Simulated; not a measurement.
# NCH3, PBEsol: a self-consistent calculation at fixed positions

Program: an electronic-structure code (development build), plane waves with its own PAW datasets. The system is an isolated atom, molecule or cluster in a periodic box.

## Input

Lengths are in Å, energies in eV and positions fractional. Keys for the starting density, mixing and convergence are left out.

```yaml
crystal:
  lattice:
    - [11.351706, 0.0, 0.0]
    - [0.0, 12.195416, 0.0]
    - [0.0, 0.0, 11.73779]
  atoms:
    - { symbol: "N", position: [0.436951083, 0.548224518, 0.510548354] }
    - { symbol: C, position: [0.492526046, 0.458904113, 0.487308418] }
    - { symbol: H, position: [0.466688688, 0.59327829, 0.577421281] }
    - { symbol: H, position: [0.47113496, 0.40672171, 0.422578719] }
    - { symbol: H, position: [0.563048917, 0.433800162, 0.540512083] }
kpoints:
  mp_grid: { grid: [1, 1, 1], shift: [0.0, 0.0, 0.0] }
magnetization:
  spin_polarized: false
scf:
  occupations: { method: fermi_dirac }
  lower_state_search: "off"
hamiltonian:
  pseudopotentials: { kind: paw }
  xc: pbesol
basis:
  ecutwfc: 420
```

## Result

- Free energy: -671.4268 eV per cell, -134.2854 eV per atom (its zero depends on the PAW datasets)
- Energy extrapolated to zero smearing: -671.4268 eV per cell
- Valence electrons: 12
- k-points at the start of the run: 1
- Spin: not polarised

Electrons near each atom are the smooth valence density's integral over a sphere (radii in Å: N 1.02, C 1.06, H 0.66). The spheres may overlap, only waves up to 11 Å⁻¹ are summed, and the values aren't ionic charges.

| Atom | Electrons |
|---|---|
| N 1 | 5.33 |
| C 2 | 4.82 |
| H 3 | 0.96 |
| H 4 | 0.96 |
| H 5 | 0.91 |

Long-wave Fourier components of the smooth valence density, as its integral over the cell times exp(-iG·r), in electrons:

| h k l | d, Å | Re | Im |
|---|---|---|---|
| 0 1 0 | 12.195 | -10.9 | 0.17 |
| 0 0 1 | 11.738 | -11.4 | 0.18 |
| 1 0 0 | 11.352 | -11.0 | -2.20 |
| 0 1 1 | 8.457 | 9.90 | -0.35 |
| 0 1 -1 | 8.457 | 10.8 | -0.01 |
| 1 1 0 | 8.309 | 10.8 | 1.95 |
| 1 -1 0 | 8.309 | 9.34 | 2.07 |
| 1 0 1 | 8.160 | 10.5 | 1.95 |
| 1 0 -1 | 8.160 | 10.4 | 2.24 |
| 1 1 1 | 6.782 | -9.80 | -1.57 |
| 1 1 -1 | 6.782 | -10.7 | -2.11 |
| 1 -1 1 | 6.782 | -9.33 | -2.00 |
| 1 -1 -1 | 6.782 | -8.39 | -1.99 |
| 0 2 0 | 6.098 | 8.11 | -0.33 |

This state isn't known to be the ground state.
